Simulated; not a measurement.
# Na2Ge2Al2, ωPBEh: a self-consistent calculation at fixed positions

Program: an electronic-structure code (development build), plane waves with its own PAW datasets. The cell is strained, with displaced atoms. It was generated, and needn't be a real material.

## Input

Lengths are in Å, energies in eV and positions fractional. Keys for the starting density, mixing and convergence are left out.

```yaml
crystal:
  lattice:
    - [4.082668, -0.016644, 0.036022]
    - [-0.016644, 4.085977, 0.021025]
    - [0.06425, 0.0375, 7.236911]
  atoms:
    - { symbol: Na, position: [0.259863, 0.293412, 0.661752] }
    - { symbol: Na, position: [0.745313, 0.71926, 0.399539] }
    - { symbol: Ge, position: [0.239751, 0.27744, 0.203216] }
    - { symbol: Ge, position: [0.7506, 0.742683, 0.765638] }
    - { symbol: Al, position: [0.716577, 0.215118, 0.011817] }
    - { symbol: Al, position: [0.309458, 0.787537, 0.014829] }
kpoints:
  mp_grid: { grid: [3, 3, 2], shift: [0, 0, 0] }
magnetization:
  spin_polarized: false
scf:
  occupations: { method: gaussian, width: 0.0101 }
hamiltonian:
  pseudopotentials: { kind: paw }
  xc: wpbeh
basis:
  ecutwfc: 420
```

## Result

The hybrid ran on the mesh above. Its free energy and density were then corrected to a 5×5×3 mesh, by adding the change that a PBE run showed between the two meshes.

- Free energy: -12642.5920 eV per cell, -2107.0987 eV per atom (its zero depends on the PAW datasets)
- Valence electrons: 52
- k-points at the start of the run: 10
- Spin: not polarised

Electrons near each atom are the smooth valence density's integral over a sphere (radii in Å: Na 1.40, Ge 1.40, Al 1.40). The spheres may overlap, only waves up to 11 Å⁻¹ are summed, and the values aren't ionic charges.

| Atom | Electrons |
|---|---|
| Na 1 | 8.33 |
| Na 2 | 8.32 |
| Ge 3 | 13.25 |
| Ge 4 | 13.05 |
| Al 5 | 2.29 |
| Al 6 | 2.31 |

Long-wave Fourier components of the smooth valence density, as the integral over the cell of the density times exp(-iG·r), in electrons:

| h k l | d, Å | Re | Im |
|---|---|---|---|
| 0 0 1 | 7.236 | -1.53 | 2.35 |
| 0 1 0 | 4.086 | -5.30 | 0.25 |
| 1 0 0 | 4.082 | -0.65 | 0.07 |
| 0 0 2 | 3.618 | -18.7 | -3.71 |
| 1 0 1 | 3.583 | -10.7 | -4.82 |
| 0 1 1 | 3.574 | -8.94 | -3.63 |
| 0 1 -1 | 3.542 | 12.7 | -4.43 |
| 1 0 -1 | 3.529 | 10.7 | -3.15 |
| 1 -1 0 | 2.900 | 30.9 | 2.14 |
| 1 1 0 | 2.876 | -30.8 | 1.26 |
| 1 0 2 | 2.732 | -19.3 | 3.34 |
| 0 1 2 | 2.723 | -16.0 | 4.33 |
| 1 -1 1 | 2.696 | -4.70 | 2.94 |
| 0 1 -2 | 2.695 | 20.4 | 2.07 |

This state isn't known to be the ground state.
